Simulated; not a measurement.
# Pa4O8, LDA: a self-consistent calculation at fixed positions

Program: an electronic-structure code (development build), plane waves with its own PAW datasets. The cell is strained, with displaced atoms. It was generated, and needn't be a real material.

## Input

Lengths are in Å, energies in eV and positions fractional. Keys for the starting density, mixing and convergence are left out.

```yaml
crystal:
  lattice:
    - [-2.787257, -0.027822, 2.709906]
    - [2.709967, -5.344944, 2.68826]
    - [2.829497, 5.40883, 2.696502]
  atoms:
    - { symbol: Pa, position: [0.997902, 0.979741, 0.999354] }
    - { symbol: Pa, position: [0.994796, 0.50435, 0.48602] }
    - { symbol: Pa, position: [0.504545, 0.004193, 0.499036] }
    - { symbol: Pa, position: [0.47955, 0.50229, 0.992203] }
    - { symbol: O, position: [0.981819, 0.127216, 0.380016] }
    - { symbol: O, position: [0.970642, 0.623393, 0.88003] }
    - { symbol: O, position: [0.494027, 0.125603, 0.880179] }
    - { symbol: O, position: [0.501747, 0.646181, 0.379193] }
    - { symbol: O, position: [0.003653, 0.389328, 0.121295] }
    - { symbol: O, position: [0.98539, 0.89302, 0.632698] }
    - { symbol: O, position: [0.488727, 0.368537, 0.640577] }
    - { symbol: O, position: [0.48044, 0.877092, 0.124714] }
kpoints:
  mp_grid: { grid: [5, 3, 3], shift: [0.0, 0.0, 0.5] }
magnetization:
  spin_polarized: false
scf:
  occupations: { method: fermi_dirac, width: 0.0217 }
  lower_state_search: "off"
hamiltonian:
  pseudopotentials: { kind: paw }
  xc: lda
basis:
  ecutwfc: 420
```

## Result

- Free energy: -57580.6745 eV per cell, -4798.3895 eV per atom (its zero depends on the PAW datasets)
- Energy extrapolated to zero smearing: -57580.6651 eV per cell
- Valence electrons: 100
- k-points at the start of the run: 23
- Spin: not polarised

Electrons near each atom are the smooth valence density's integral over a sphere (radii in Å: Pa 1.40, O 0.95). The spheres may overlap, only waves up to 11 Å⁻¹ are summed, and the values aren't ionic charges.

| Atom | Electrons |
|---|---|
| Pa 1 | 9.85 |
| Pa 2 | 9.77 |
| Pa 3 | 9.90 |
| Pa 4 | 9.89 |
| O 5 | 5.73 |
| O 6 | 5.76 |
| O 7 | 5.70 |
| O 8 | 5.74 |
| O 9 | 5.71 |
| O 10 | 5.73 |
| O 11 | 5.73 |
| O 12 | 5.76 |

Long-wave Fourier components of the smooth valence density, as the integral over the cell of the density times exp(-iG·r), in electrons:

| h k l | d, Å | Re | Im |
|---|---|---|---|
| 0 0 1 | 6.321 | 0.77 | 0.23 |
| 0 1 0 | 6.224 | 0.69 | 1.49 |
| 0 1 -1 | 5.376 | -2.51 | 0.93 |
| 1 0 0 | 3.886 | -0.08 | 0.36 |
| 0 1 1 | 3.861 | -0.10 | 1.38 |
| 1 0 -1 | 3.357 | 0.49 | -0.62 |
| 1 -1 0 | 3.318 | -0.14 | 0.06 |
| 1 1 0 | 3.275 | -1.27 | 1.12 |
| 0 1 -2 | 3.271 | 0.79 | 2.29 |
| 1 0 1 | 3.265 | -0.63 | -2.32 |
| 0 2 -1 | 3.231 | 1.53 | 1.66 |
| 1 1 -1 | 3.171 | 20.3 | 0.27 |
| 0 0 2 | 3.160 | 20.6 | 1.62 |
| 1 -1 1 | 3.128 | 20.3 | 1.13 |

This state isn't known to be the ground state.
